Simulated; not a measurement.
# NBiCa3, PBE: a self-consistent calculation at fixed positions

Program: an electronic-structure code (development build), plane waves with its own PAW datasets. The cell is strained, with displaced atoms. It was generated, and needn't be a real material.

## Input

Lengths are in Å, energies in eV and positions fractional. Keys for the starting density, mixing and convergence are left out.

```yaml
crystal:
  lattice:
    - [4.901413, -0.073953, -0.027868]
    - [-0.073953, 4.801823, -0.080199]
    - [-0.027868, -0.080199, 5.03145]
  atoms:
    - { symbol: "N", position: [0.526335, 0.487164, 0.455134] }
    - { symbol: Bi, position: [0.997239, 0.987538, 0.988121] }
    - { symbol: Ca, position: [0.021746, 0.492435, 0.494672] }
    - { symbol: Ca, position: [0.506103, 0.979016, 0.507775] }
    - { symbol: Ca, position: [0.506564, 0.534902, 0.043134] }
kpoints:
  mp_grid: { grid: [4, 4, 4], shift: [0.0, 0.5, 0.5] }
magnetization:
  spin_polarized: false
scf:
  occupations: { method: fermi_dirac }
  lower_state_search: "off"
hamiltonian:
  pseudopotentials: { kind: paw }
  xc: pbe
basis:
  ecutwfc: 420
```

## Result

- Free energy: -18235.7405 eV per cell, -3647.1481 eV per atom (its zero depends on the PAW datasets)
- Energy extrapolated to zero smearing: -18235.7403 eV per cell
- Valence electrons: 50
- k-points at the start of the run: 32
- Spin: not polarised

Electrons near each atom are the smooth valence density's integral over a sphere (radii in Å: N 1.02, Bi 1.40, Ca 1.40). The spheres may overlap, only waves up to 11 Å⁻¹ are summed, and the values aren't ionic charges.

| Atom | Electrons |
|---|---|
| N 1 | 4.78 |
| Bi 2 | 13.00 |
| Ca 3 | 8.52 |
| Ca 4 | 8.55 |
| Ca 5 | 8.70 |

Long-wave Fourier components of the smooth valence density, as its integral over the cell times exp(-iG·r), in electrons:

| h k l | d, Å | Re | Im |
|---|---|---|---|
| 0 0 1 | 5.029 | -0.69 | -2.38 |
| 1 0 0 | 4.899 | -0.67 | 0.54 |
| 0 1 0 | 4.798 | -0.62 | 2.83 |
| 1 0 -1 | 3.531 | 6.89 | -2.61 |
| 0 1 -1 | 3.530 | 7.07 | -2.16 |
| 1 0 1 | 3.489 | 7.20 | 3.36 |
| 1 -1 0 | 3.482 | 6.96 | 1.79 |
| 0 1 1 | 3.416 | 7.14 | 5.71 |
| 1 1 0 | 3.377 | 6.54 | -1.10 |
| 1 -1 1 | 2.884 | 20.2 | -2.53 |
| 1 1 -1 | 2.845 | 20.3 | 1.53 |
| 1 -1 -1 | 2.842 | 19.9 | 1.24 |
| 1 1 1 | 2.764 | 18.8 | -2.16 |
| 0 0 2 | 2.515 | 22.3 | -0.02 |

This state isn't known to be the ground state.
